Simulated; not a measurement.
# I2OCdBr2, Hartree-Fock: a self-consistent calculation at fixed positions

Program: an electronic-structure code (development build), plane waves with its own PAW datasets. The cell is a crystal's, with a point defect. It was generated, and needn't be a real material.

## Input

Lengths are in Å, energies in eV and positions fractional. Keys for the starting density, mixing and convergence are left out.

```yaml
crystal:
  lattice:
    - [4.160571, -0.042804, 0.149619]
    - [-0.038173, 3.896285, 0.020605]
    - [0.319598, 0.049353, 8.91417]
  atoms:
    - { symbol: I, position: [0.003618, 0.500538, 0.111054] }
    - { symbol: I, position: [0.50023, 0.999284, 0.887525] }
    - { symbol: O, position: [0.996962, 0.993412, 0.977871] }
    - { symbol: Cd, position: [0.501083, 0.496817, 0.019738] }
    - { symbol: Br, position: [0.005134, 0.998667, 0.341353] }
    - { symbol: Br, position: [0.491902, 0.49603, 0.66304] }
kpoints:
  mp_grid: { grid: [3, 3, 1], shift: [0, 0, 0] }
magnetization:
  spin_polarized: false
scf:
  occupations: { method: fermi_dirac }
hamiltonian:
  pseudopotentials: { kind: paw }
  xc: hf
total_charge: -2
basis:
  ecutwfc: 420
```

## Result

The hybrid ran on the mesh above. Its free energy and density were then corrected to a 4×5×2 mesh, by adding the change that a PBE run showed between the two meshes.

- Free energy: -29104.4263 eV per cell, -4850.7377 eV per atom (its zero depends on the PAW datasets)
- Valence electrons: 76
- k-points at the start of the run: 5
- Spin: not polarised

Electrons near each atom are the smooth valence density's integral over a sphere (radii in Å: I 1.40, O 0.95, Cd 1.40, Br 1.40). The spheres may overlap, only waves up to 11 Å⁻¹ are summed, and the values aren't ionic charges.

| Atom | Electrons |
|---|---|
| I 1 | 15.97 |
| I 2 | 15.86 |
| O 3 | 5.89 |
| Cd 4 | 20.39 |
| Br 5 | 6.35 |
| Br 6 | 6.41 |

Long-wave Fourier components of the smooth valence density, as its integral over the cell times exp(-iG·r), in electrons:

| h k l | d, Å | Re | Im |
|---|---|---|---|
| 0 0 1 | 8.896 | 41.8 | -1.27 |
| 0 0 2 | 4.448 | 21.3 | -2.38 |
| 1 0 0 | 4.152 | -10.6 | -0.44 |
| 0 1 0 | 3.896 | -10.4 | -0.08 |
| 1 0 1 | 3.870 | -10.4 | -20.1 |
| 1 0 -1 | 3.663 | -9.85 | 19.6 |
| 0 1 1 | 3.584 | -9.99 | 10.9 |
| 0 1 -1 | 3.553 | -10.0 | -10.8 |
| 1 0 2 | 3.150 | -9.04 | -10.0 |
| 0 0 3 | 2.966 | 12.3 | -3.41 |
| 0 1 2 | 2.948 | -8.88 | 29.2 |
| 1 0 -2 | 2.932 | -8.05 | 10.2 |
| 0 1 -2 | 2.913 | -8.39 | -29.0 |
| 1 -1 0 | 2.871 | 3.28 | -0.22 |

This state isn't known to be the ground state.
